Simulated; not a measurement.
# N2Fe2, HSE06: a self-consistent calculation at fixed positions

Program: an electronic-structure code (development build), plane waves with its own PAW datasets. The cell is a known structure type with other elements put in, at an estimated volume. It was generated, and needn't be a real material.

## Input

Lengths are in Å, energies in eV and positions fractional. Keys for the starting density, mixing and convergence are left out.

```yaml
crystal:
  lattice:
    - [1.509242, 2.61408, 0.0]
    - [-1.509242, 2.61408, 0.0]
    - [0.0, 0.0, 4.844552]
  atoms:
    - { symbol: "N", position: [0.6667, 0.6666, 0.381] }
    - { symbol: "N", position: [0.3334, 0.3333, 0.881] }
    - { symbol: Fe, position: [0.6667, 0.6666, 0.0], spin: 4.0 }
    - { symbol: Fe, position: [0.3334, 0.3333, 0.5], spin: 4.0 }
kpoints:
  mp_grid: { grid: [7, 7, 4], shift: [0, 0, 0] }
magnetization:
  spin_polarized: true
scf:
  occupations: { method: fermi_dirac }
hamiltonian:
  pseudopotentials: { kind: paw }
  xc: hse06
basis:
  ecutwfc: 420
```

## Result

- Free energy: -9724.8751 eV per cell, -2431.2188 eV per atom (its zero depends on the PAW datasets)
- Energy extrapolated to zero smearing: -9724.8722 eV per cell
- Valence electrons: 42
- k-points at the start of the run: 48
- Spin: collinear
- Total spin moment of the cell: about 0.0 μB

Electrons near each atom are the smooth valence density's integral over a sphere (radii in Å: N 1.02, Fe 1.40). The spheres may overlap, only waves up to 11 Å⁻¹ are summed, and the values aren't ionic charges. The spin moments are the program's own, from other spheres that don't overlap.

| Atom | Electrons | Spin moment, μB |
|---|---|---|
| N 1 | 5.31 | -0.13 |
| N 2 | 5.31 | 0.13 |
| Fe 3 | 16.89 | 3.38 |
| Fe 4 | 16.89 | -3.38 |

Long-wave Fourier components of the smooth valence density, as the integral over the cell of the density times exp(-iG·r), in electrons:

| h k l | d, Å | Re | Im |
|---|---|---|---|
| 0 1 0 | 2.614 | -13.5 | 0.00 |
| 1 0 0 | 2.614 | -13.5 | 0.00 |
| 1 1 0 | 2.614 | -13.5 | 0.00 |
| 0 0 2 | 2.422 | 20.0 | 5.65 |
| 0 1 1 | 2.300 | 3.16 | 13.0 |
| 0 1 -1 | 2.300 | -3.16 | 13.0 |
| 1 0 1 | 2.300 | 3.16 | 13.0 |
| 1 0 -1 | 2.300 | -3.16 | 13.0 |
| 1 1 1 | 2.300 | -3.16 | -13.0 |
| 1 1 -1 | 2.300 | 3.16 | -13.0 |
| 0 1 2 | 1.777 | -7.56 | -1.63 |
| 0 1 -2 | 1.777 | -7.56 | 1.62 |
| 1 0 2 | 1.777 | -7.56 | -1.62 |
| 1 0 -2 | 1.777 | -7.56 | 1.63 |

This state isn't known to be the ground state. A hybrid can settle in a wrong state on a partly filled d or f shell, so these values are doubtful.
